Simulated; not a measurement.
# LaSn3, PBE: a self-consistent calculation at fixed positions

Program: an electronic-structure code (development build), plane waves with its own PAW datasets. The cell is a known structure type with other elements put in, at an estimated volume. It was generated, and needn't be a real material.

## Input

Lengths are in Å, energies in eV and positions fractional. Keys for the starting density, mixing and convergence are left out.

```yaml
crystal:
  lattice:
    - [4.678815, 0.0, 0.0]
    - [0.0, 4.678815, 0.0]
    - [0.0, 0.0, 4.678815]
  atoms:
    - { symbol: La, position: [0.0, 0.0, 0.0] }
    - { symbol: Sn, position: [0.0, 0.5, 0.5] }
    - { symbol: Sn, position: [0.5, 0.0, 0.5] }
    - { symbol: Sn, position: [0.5, 0.5, 0.0] }
kpoints:
  mp_grid: { grid: [4, 4, 4], shift: [0.0, 0.0, 0.0] }
magnetization:
  spin_polarized: false
scf:
  occupations: { method: fermi_dirac, width: 0.1058 }
  lower_state_search: "off"
hamiltonian:
  pseudopotentials: { kind: paw }
  xc: pbe
basis:
  ecutwfc: 420
```

## Result

- Free energy: -24324.8662 eV per cell, -6081.2165 eV per atom (its zero depends on the PAW datasets)
- Energy extrapolated to zero smearing: -24324.8182 eV per cell
- Valence electrons: 53
- k-points at the start of the run: 10
- Spin: not polarised

Electrons near each atom are the smooth valence density's integral over a sphere (radii in Å: La 1.40, Sn 1.40). The spheres may overlap, only waves up to 11 Å⁻¹ are summed, and the values aren't ionic charges.

| Atom | Electrons |
|---|---|
| La 1 | 8.33 |
| Sn 2 | 12.26 |
| Sn 3 | 12.26 |
| Sn 4 | 12.26 |

Long-wave Fourier components of the smooth valence density, as its integral over the cell times exp(-iG·r), in electrons:

| h k l | d, Å | Re | Im |
|---|---|---|---|
| 0 0 1 | 4.679 | -3.89 | 0.00 |
| 0 1 0 | 4.679 | -3.89 | 0.00 |
| 1 0 0 | 4.679 | -3.89 | 0.00 |
| 0 1 1 | 3.308 | -4.21 | 0.00 |
| 0 1 -1 | 3.308 | -4.21 | 0.00 |
| 1 0 1 | 3.308 | -4.21 | 0.00 |
| 1 0 -1 | 3.308 | -4.21 | 0.00 |
| 1 1 0 | 3.308 | -4.21 | 0.00 |
| 1 -1 0 | 3.308 | -4.21 | 0.00 |
| 1 1 1 | 2.701 | 25.4 | 0.00 |
| 1 1 -1 | 2.701 | 25.4 | 0.00 |
| 1 -1 1 | 2.701 | 25.4 | 0.00 |
| 1 -1 -1 | 2.701 | 25.4 | 0.00 |
| 0 0 2 | 2.339 | 21.3 | 0.00 |

This state isn't known to be the ground state.
